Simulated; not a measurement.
# ScCr, a composed functional: a self-consistent calculation at fixed positions

Program: an electronic-structure code (development build), plane waves with its own PAW datasets. The cell is a known structure type with other elements put in, at an estimated volume. It was generated, and needn't be a real material.

## Input

Lengths are in Å, energies in eV and positions fractional. Keys for the starting density, mixing and convergence are left out.

```yaml
crystal:
  lattice:
    - [1.60979608, 2.78824594, 0.0]
    - [-1.60979608, 2.78824594, 0.0]
    - [0.0, 0.0, 3.14414051]
  atoms:
    - { symbol: Sc, position: [0.0, 0.0, 0.0] }
    - { symbol: Cr, position: [0.66667, 0.66666, 0.5], spin: 3.0 }
kpoints:
  mp_grid: { grid: [6, 6, 6], shift: [0, 0, 0] }
magnetization:
  spin_polarized: true
scf:
  occupations: { method: fermi_dirac }
hamiltonian:
  pseudopotentials: { kind: paw }
  xc: { exchange: pbe, correlation: pbe, exx: { coeff: 0.422 } }
basis:
  ecutwfc: 420
```

## Result

- Free energy: -5510.0842 eV per cell, -2755.0421 eV per atom (its zero depends on the PAW datasets)
- Energy extrapolated to zero smearing: -5510.0828 eV per cell
- Valence electrons: 25
- k-points at the start of the run: 28
- Spin: collinear
- Total spin moment of the cell: about 3.2 μB

Electrons near each atom are the smooth valence density's integral over a sphere (radii in Å: Sc 1.40, Cr 1.40). The spheres may overlap, only waves up to 11 Å⁻¹ are summed, and the values aren't ionic charges. The spin moments are the program's own, from other spheres that don't overlap.

| Atom | Electrons | Spin moment, μB |
|---|---|---|
| Sc 1 | 10.28 | -0.16 |
| Cr 2 | 13.82 | 3.27 |

Long-wave Fourier components of the smooth valence density, as its integral over the cell times exp(-iG·r), in electrons:

| h k l | d, Å | Re | Im |
|---|---|---|---|
| 0 0 1 | 3.144 | -3.13 | 0.00 |
| 0 1 0 | 2.788 | 1.42 | 7.79 |
| 1 1 0 | 2.788 | 1.42 | -7.79 |
| 1 0 0 | 2.788 | 1.42 | 7.79 |
| 0 1 1 | 2.086 | 7.71 | -5.96 |
| 0 1 -1 | 2.086 | 7.71 | -5.96 |
| 1 1 1 | 2.086 | 7.71 | 5.96 |
| 1 1 -1 | 2.086 | 7.71 | 5.96 |
| 1 0 1 | 2.086 | 7.71 | -5.96 |
| 1 0 -1 | 2.086 | 7.71 | -5.96 |
| 1 2 0 | 1.610 | 8.01 | 0.00 |
| 2 1 0 | 1.610 | 8.01 | 0.00 |
| 1 -1 0 | 1.610 | 8.01 | 0.00 |
| 0 0 2 | 1.572 | 7.74 | 0.00 |

A later search on this cell and these settings reached a state 11 meV per atom lower, so the state above isn't the ground state.
